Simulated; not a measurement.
# Sr4Fe2Ti2O12, PBE +U: a self-consistent calculation at fixed positions

Program: an electronic-structure code (development build), plane waves with its own PAW datasets. The cell is a known structure type with other elements put in, at an estimated volume. It was generated, and needn't be a real material.

## Input

Lengths are in Å, energies in eV and positions fractional. Keys for the starting density, mixing and convergence are left out.

```yaml
crystal:
  lattice:
    - [-0.01240086, 0.0, 7.88970084]
    - [5.58739958, 0.0, 0.0]
    - [0.0, 5.58701296, 0.0]
  atoms:
    - { symbol: Sr, position: [0.249, 0.502, 0.0] }
    - { symbol: Sr, position: [0.749, 0.002, 0.5] }
    - { symbol: Sr, position: [0.251, 0.998, 0.5] }
    - { symbol: Sr, position: [0.751, 0.498, 0.0] }
    - { symbol: Fe, position: [0.0, 0.0, 0.0], spin: 4.0 }
    - { symbol: Fe, position: [0.5, 0.5, 0.5], spin: -4.0 }
    - { symbol: Ti, position: [0.0, 0.5, 0.5], spin: 1.0 }
    - { symbol: Ti, position: [0.5, 0.0, 0.0], spin: -1.0 }
    - { symbol: O, position: [0.251, 0.037, 0.0] }
    - { symbol: O, position: [0.751, 0.537, 0.5] }
    - { symbol: O, position: [0.249, 0.463, 0.5] }
    - { symbol: O, position: [0.749, 0.963, 0.0] }
    - { symbol: O, position: [0.4663, 0.766, 0.736] }
    - { symbol: O, position: [0.9663, 0.266, 0.236] }
    - { symbol: O, position: [0.0337, 0.734, 0.236] }
    - { symbol: O, position: [0.5337, 0.234, 0.736] }
    - { symbol: O, position: [0.0337, 0.734, 0.764] }
    - { symbol: O, position: [0.5337, 0.234, 0.264] }
    - { symbol: O, position: [0.4663, 0.766, 0.264] }
    - { symbol: O, position: [0.9663, 0.266, 0.764] }
kpoints:
  mp_grid: { grid: [3, 3, 3], shift: [0.5, 0.0, 0.0] }
magnetization:
  spin_polarized: true
scf:
  occupations: { method: fermi_dirac }
hamiltonian:
  pseudopotentials: { kind: paw }
  xc: pbe
  hubbard:
    projectors: all-electron-ortho-atomic
    sites:
      - { species: Fe, l: d, u_eff: 1.85 }
      - { species: Ti, l: d, u_eff: 1.29 }
basis:
  ecutwfc: 420
```

## Result

- Free energy: -34961.6228 eV per cell, -1748.0811 eV per atom (its zero depends on the PAW datasets)
- Energy extrapolated to zero smearing: -34961.5551 eV per cell
- Valence electrons: 168
- k-points at the start of the run: 10
- Spin: collinear
- Total spin moment of the cell: about 0.0 μB

Electrons near each atom are the smooth valence density's integral over a sphere (radii in Å: Sr 1.40, Fe 1.40, Ti 1.40, O 0.95). The spheres may overlap, only waves up to 11 Å⁻¹ are summed, and the values aren't ionic charges. The spin moments are the program's own, from other spheres that don't overlap.

| Atom | Electrons | Spin moment, μB |
|---|---|---|
| Sr 1 | 8.08 | 0.00 |
| Sr 2 | 8.08 | 0.00 |
| Sr 3 | 8.08 | 0.00 |
| Sr 4 | 8.08 | 0.00 |
| Fe 5 | 15.94 | 3.35 |
| Fe 6 | 15.94 | -3.35 |
| Ti 7 | 11.75 | 0.02 |
| Ti 8 | 11.75 | -0.02 |
| O 9 | 5.67 | 0.06 |
| O 10 | 5.67 | -0.06 |
| O 11 | 5.67 | -0.06 |
| O 12 | 5.67 | 0.06 |
| O 13 | 5.67 | -0.03 |
| O 14 | 5.67 | 0.03 |
| O 15 | 5.67 | 0.03 |
| O 16 | 5.67 | -0.03 |
| O 17 | 5.67 | 0.03 |
| O 18 | 5.67 | -0.03 |
| O 19 | 5.67 | -0.03 |
| O 20 | 5.67 | 0.03 |

Long-wave Fourier components of the smooth valence density, as its integral over the cell times exp(-iG·r), in electrons:

| h k l | d, Å | Re | Im |
|---|---|---|---|
| 1 -1 0 | 4.563 | -0.76 | 0.00 |
| 1 0 1 | 4.560 | 12.0 | 0.00 |
| 1 0 -1 | 4.560 | 12.0 | 0.00 |
| 1 1 0 | 4.556 | 8.10 | 0.00 |
| 0 1 1 | 3.951 | 37.6 | 0.00 |
| 0 1 -1 | 3.951 | 37.6 | 0.00 |
| 2 0 0 | 3.945 | 34.8 | 0.00 |
| 0 2 0 | 2.794 | 33.4 | 0.00 |
| 0 0 2 | 2.793 | 35.1 | 0.00 |
| 2 -1 1 | 2.793 | 33.6 | 0.00 |
| 2 -1 -1 | 2.793 | 33.6 | 0.00 |
| 2 1 1 | 2.790 | 36.1 | 0.00 |
| 2 1 -1 | 2.790 | 36.1 | 0.00 |
| 1 -2 1 | 2.383 | 12.3 | 0.00 |

This state isn't known to be the ground state.
